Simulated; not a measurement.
# Ni5Th, PBE: a self-consistent calculation at fixed positions

Program: an electronic-structure code (development build), plane waves with its own PAW datasets. The cell matches entry 1523206 of the Crystallography Open Database, at 0.974 times its volume per atom.

## Input

Lengths are in Å, energies in eV and positions fractional. Keys for the starting density, mixing and convergence are left out.

```yaml
crystal:
  lattice:
    - [4.88640387, 0.0, 0.0]
    - [-2.44320193, 4.23175066, 0.0]
    - [0.0, 0.0, 3.96444087]
  atoms:
    - { symbol: Ni, position: [0.3333, 0.6667, 0.0], spin: 2.0 }
    - { symbol: Ni, position: [0.6666, 0.3333, 0.0], spin: -2.0 }
    - { symbol: Ni, position: [0.5, 0.0, 0.5], spin: 2.0 }
    - { symbol: Ni, position: [0.5, 0.5, 0.5], spin: -2.0 }
    - { symbol: Ni, position: [0.0, 0.5, 0.5], spin: -2.0 }
    - { symbol: Th, position: [0.0, 0.0, 0.0] }
kpoints:
  mp_grid: { grid: [4, 4, 5], shift: [0.0, 0.0, 0.0] }
magnetization:
  spin_polarized: true
scf:
  occupations: { method: fermi_dirac, width: 0.0256 }
hamiltonian:
  pseudopotentials: { kind: paw }
  xc: pbe
basis:
  ecutwfc: 420
```

## Result

- Free energy: -42434.7148 eV per cell, -7072.4525 eV per atom (its zero depends on the PAW datasets)
- Energy extrapolated to zero smearing: -42434.7073 eV per cell
- Valence electrons: 102
- k-points at the start of the run: 30
- Spin: collinear
- Total spin moment of the cell: about -0.6 μB

Electrons near each atom are the smooth valence density's integral over a sphere (radii in Å: Ni 1.38, Th 1.40). The spheres may overlap, only waves up to 11 Å⁻¹ are summed, and the values aren't ionic charges. The spin moments are the program's own, from other spheres that don't overlap.

| Atom | Electrons | Spin moment, μB |
|---|---|---|
| Ni 1 | 18.06 | -0.10 |
| Ni 2 | 18.06 | -0.10 |
| Ni 3 | 18.00 | -0.15 |
| Ni 4 | 18.00 | -0.15 |
| Ni 5 | 18.00 | -0.15 |
| Th 6 | 8.68 | 0.02 |

Long-wave Fourier components of the smooth valence density, as its integral over the cell times exp(-iG·r), in electrons:

| h k l | d, Å | Re | Im |
|---|---|---|---|
| 0 1 0 | 4.232 | -24.5 | 0.00 |
| 1 0 0 | 4.232 | -24.5 | 0.00 |
| 1 -1 0 | 4.232 | -24.5 | 0.00 |
| 0 0 1 | 3.964 | -9.07 | 0.00 |
| 0 1 1 | 2.893 | 3.55 | 0.00 |
| 0 1 -1 | 2.893 | 3.55 | 0.00 |
| 1 0 1 | 2.893 | 3.55 | 0.00 |
| 1 0 -1 | 2.893 | 3.55 | 0.00 |
| 1 -1 1 | 2.893 | 3.55 | 0.00 |
| 1 -1 -1 | 2.893 | 3.55 | 0.00 |
| 1 1 0 | 2.443 | 14.3 | 0.01 |
| 1 -2 0 | 2.443 | 14.3 | 0.01 |
| 2 -1 0 | 2.443 | 14.3 | 0.02 |
| 0 2 0 | 2.116 | 23.1 | 0.00 |

This state isn't known to be the ground state.
